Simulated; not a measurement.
# Pb6Yb2, PBE: a self-consistent calculation at fixed positions

Program: an electronic-structure code (development build), plane waves with its own PAW datasets. The cell matches entry 1523796 of the Crystallography Open Database, at 0.974 times its volume per atom.

## Input

Lengths are in Å, energies in eV and positions fractional. Keys for the starting density, mixing and convergence are left out.

```yaml
crystal:
  lattice:
    - [4.8167171, 4.8167171, 0.0]
    - [0.0, 4.8167171, 4.8167171]
    - [4.8167171, 0.0, 4.8167171]
  atoms:
    - { symbol: Pb, position: [0.0, 0.5, 0.0] }
    - { symbol: Pb, position: [0.5, 0.0, 0.5] }
    - { symbol: Pb, position: [0.0, 0.0, 0.5] }
    - { symbol: Pb, position: [0.5, 0.5, 0.0] }
    - { symbol: Pb, position: [0.0, 0.5, 0.5] }
    - { symbol: Pb, position: [0.5, 0.0, 0.0] }
    - { symbol: Yb, position: [0.0, 0.0, 0.0] }
    - { symbol: Yb, position: [0.5, 0.5, 0.5] }
kpoints:
  mp_grid: { grid: [3, 3, 3], shift: [0.0, 0.0, 0.0] }
magnetization:
  spin_polarized: true
scf:
  occupations: { method: fermi_dirac }
hamiltonian:
  pseudopotentials: { kind: paw }
  xc: pbe
basis:
  ecutwfc: 420
```

## Result

- Free energy: -99031.0257 eV per cell, -12378.8782 eV per atom (its zero depends on the PAW datasets)
- Energy extrapolated to zero smearing: -99030.9144 eV per cell
- Valence electrons: 132
- k-points at the start of the run: 4
- Spin: collinear, with every site's spin moment under 0.01 μB

Electrons near each atom are the smooth valence density's integral over a sphere (radii in Å: Pb 1.40, Yb 1.40). The spheres may overlap, only waves up to 11 Å⁻¹ are summed, and the values aren't ionic charges.

| Atom | Electrons |
|---|---|
| Pb 1 | 12.05 |
| Pb 2 | 12.05 |
| Pb 3 | 12.05 |
| Pb 4 | 12.05 |
| Pb 5 | 12.05 |
| Pb 6 | 12.05 |
| Yb 7 | 22.03 |
| Yb 8 | 22.03 |

Long-wave Fourier components of the smooth valence density, as its integral over the cell times exp(-iG·r), in electrons:

| h k l | d, Å | Re | Im |
|---|---|---|---|
| 0 1 1 | 4.817 | 19.0 | 0.00 |
| 1 0 1 | 4.817 | 19.0 | 0.00 |
| 1 1 0 | 4.817 | 19.0 | 0.00 |
| 0 1 -1 | 3.406 | 18.2 | 0.00 |
| 1 0 -1 | 3.406 | 18.2 | 0.00 |
| 1 1 2 | 3.406 | 18.2 | 0.00 |
| 1 2 1 | 3.406 | 18.2 | 0.00 |
| 1 -1 0 | 3.406 | 18.2 | 0.00 |
| 2 1 1 | 3.406 | 18.2 | 0.00 |
| 0 0 2 | 2.781 | 72.5 | 0.00 |
| 0 2 0 | 2.781 | 72.5 | 0.00 |
| 2 0 0 | 2.781 | 72.5 | 0.00 |
| 2 2 2 | 2.781 | 72.5 | 0.00 |
| 0 2 2 | 2.408 | 62.5 | 0.00 |

This state isn't known to be the ground state.
